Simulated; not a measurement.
# Se4Cu6K2, PBE: a self-consistent calculation at fixed positions

Program: an electronic-structure code (development build), plane waves with its own PAW datasets. The cell is strained, with displaced atoms. It was generated, and needn't be a real material.

## Input

Lengths are in Å, energies in eV and positions fractional. Keys for the starting density, mixing and convergence are left out.

```yaml
crystal:
  lattice:
    - [-0.053297, 4.228067, -0.043054]
    - [7.920797, -2.214873, -0.036861]
    - [3.378589, 0.038541, -7.471347]
  atoms:
    - { symbol: Se, position: [0.203569, 0.396684, 0.30929] }
    - { symbol: Se, position: [0.807973, 0.609933, 0.685493] }
    - { symbol: Se, position: [0.51992, 0.038045, 0.765851] }
    - { symbol: Se, position: [0.473624, 0.95986, 0.231466] }
    - { symbol: Cu, position: [0.072489, 0.134993, 0.594731] }
    - { symbol: Cu, position: [0.931277, 0.871742, 0.403355] }
    - { symbol: Cu, position: [0.303775, 0.615987, 0.450946] }
    - { symbol: Cu, position: [0.692244, 0.387004, 0.543466] }
    - { symbol: Cu, position: [0.403643, 0.821506, 0.629303] }
    - { symbol: Cu, position: [0.586224, 0.173319, 0.372827] }
    - { symbol: K, position: [0.136435, 0.266897, 0.949608] }
    - { symbol: K, position: [0.873096, 0.735727, 0.042132] }
kpoints:
  mp_grid: { grid: [5, 3, 3], shift: [0.0, 0.5, 0.0] }
magnetization:
  spin_polarized: false
scf:
  occupations: { method: fermi_dirac }
  lower_state_search: "off"
hamiltonian:
  pseudopotentials: { kind: paw }
  xc: pbe
basis:
  ecutwfc: 420
```

## Result

- Free energy: -64707.7293 eV per cell, -5392.3108 eV per atom (its zero depends on the PAW datasets)
- Energy extrapolated to zero smearing: -64707.7225 eV per cell
- Valence electrons: 196
- k-points at the start of the run: 23
- Spin: not polarised

Electrons near each atom are the smooth valence density's integral over a sphere (radii in Å: Se 1.40, Cu 1.40, K 1.40). The spheres may overlap, only waves up to 11 Å⁻¹ are summed, and the values aren't ionic charges.

| Atom | Electrons |
|---|---|
| Se 1 | 15.08 |
| Se 2 | 15.11 |
| Se 3 | 15.15 |
| Se 4 | 15.14 |
| Cu 5 | 18.55 |
| Cu 6 | 18.56 |
| Cu 7 | 18.48 |
| Cu 8 | 18.46 |
| Cu 9 | 18.55 |
| Cu 10 | 18.51 |
| K 11 | 7.83 |
| K 12 | 7.84 |

Long-wave Fourier components of the smooth valence density, as its integral over the cell times exp(-iG·r), in electrons:

| h k l | d, Å | Re | Im |
|---|---|---|---|
| 0 0 1 | 7.445 | -82.4 | -0.39 |
| 0 1 0 | 7.166 | 17.5 | 0.69 |
| 0 1 1 | 6.772 | -1.71 | 0.26 |
| 0 1 -1 | 4.335 | 10.8 | -0.02 |
| 1 -1 0 | 4.089 | -18.2 | -1.09 |
| 0 1 2 | 4.075 | -9.78 | -0.59 |
| 1 0 0 | 4.019 | -17.6 | -2.42 |
| 0 2 1 | 3.937 | 24.2 | -1.19 |
| 1 0 1 | 3.760 | -3.74 | 1.20 |
| 1 -1 -1 | 3.744 | -4.12 | 0.91 |
| 0 0 2 | 3.723 | 4.80 | 0.62 |
| 0 2 0 | 3.583 | -1.62 | -0.34 |
| 1 -1 1 | 3.443 | 18.1 | 0.38 |
| 0 2 2 | 3.386 | -31.9 | 0.98 |

This state isn't known to be the ground state.
